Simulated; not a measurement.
# Ti2Cl4, a composed functional: a self-consistent calculation at fixed positions

Program: an electronic-structure code (development build), plane waves with its own PAW datasets. The cell is a known structure type with other elements put in, at an estimated volume. It was generated, and needn't be a real material.

## Input

Lengths are in Å, energies in eV and positions fractional. Keys for the starting density, mixing and convergence are left out.

```yaml
crystal:
  lattice:
    - [6.08399, 0.0, 0.0]
    - [0.0, 6.745957, 0.0]
    - [0.0, 0.0, 3.552219]
  atoms:
    - { symbol: Ti, position: [0.0, 0.0, 0.0], spin: 1.0 }
    - { symbol: Ti, position: [0.5, 0.5, 0.5], spin: 1.0 }
    - { symbol: Cl, position: [0.278, 0.362, 0.0], spin: 0.0 }
    - { symbol: Cl, position: [0.722, 0.638, 0.0], spin: 0.0 }
    - { symbol: Cl, position: [0.778, 0.138, 0.5], spin: 0.0 }
    - { symbol: Cl, position: [0.222, 0.862, 0.5], spin: 0.0 }
kpoints:
  mp_grid: { grid: [3, 3, 5], shift: [0, 0, 0] }
magnetization:
  spin_polarized: true
scf:
  occupations: { method: fermi_dirac, width: 0.0108 }
hamiltonian:
  pseudopotentials: { kind: paw }
  xc:
    exchange: hjs_pbesol
    correlation: pbesol
    exx: { coeff: 0.254, omega: 0.182 }
basis:
  ecutwfc: 420
```

## Result

- Free energy: -9239.8053 eV per cell, -1539.9676 eV per atom (its zero depends on the PAW datasets)
- Energy extrapolated to zero smearing: -9239.8053 eV per cell
- Valence electrons: 52
- k-points at the start of the run: 12
- Spin: collinear
- Total spin moment of the cell: about 4.0 μB

Electrons near each atom are the smooth valence density's integral over a sphere (radii in Å: Ti 1.40, Cl 1.28). The spheres may overlap, only waves up to 11 Å⁻¹ are summed, and the values aren't ionic charges. The spin moments are the program's own, from other spheres that don't overlap.

| Atom | Electrons | Spin moment, μB |
|---|---|---|
| Ti 1 | 10.82 | 1.50 |
| Ti 2 | 10.82 | 1.50 |
| Cl 3 | 6.31 | 0.01 |
| Cl 4 | 6.31 | 0.01 |
| Cl 5 | 6.31 | 0.01 |
| Cl 6 | 6.31 | 0.01 |

Long-wave Fourier components of the smooth valence density, as its integral over the cell times exp(-iG·r), in electrons:

| h k l | d, Å | Re | Im |
|---|---|---|---|
| 1 1 0 | 4.518 | 20.8 | 0.00 |
| 1 -1 0 | 4.518 | 20.8 | 0.00 |
| 0 2 0 | 3.373 | 13.3 | 0.00 |
| 0 1 1 | 3.143 | 5.25 | 0.00 |
| 0 1 -1 | 3.143 | 5.25 | 0.00 |
| 1 0 1 | 3.068 | 12.2 | 0.00 |
| 1 0 -1 | 3.068 | 12.2 | 0.00 |
| 2 0 0 | 3.042 | 1.53 | 0.00 |
| 1 2 0 | 2.950 | 13.4 | 0.00 |
| 1 -2 0 | 2.950 | -13.4 | 0.00 |
| 1 1 1 | 2.792 | -9.35 | 0.00 |
| 1 1 -1 | 2.792 | -9.35 | 0.00 |
| 1 -1 1 | 2.792 | 9.35 | 0.00 |
| 1 -1 -1 | 2.792 | 9.35 | 0.00 |

This state isn't known to be the ground state.
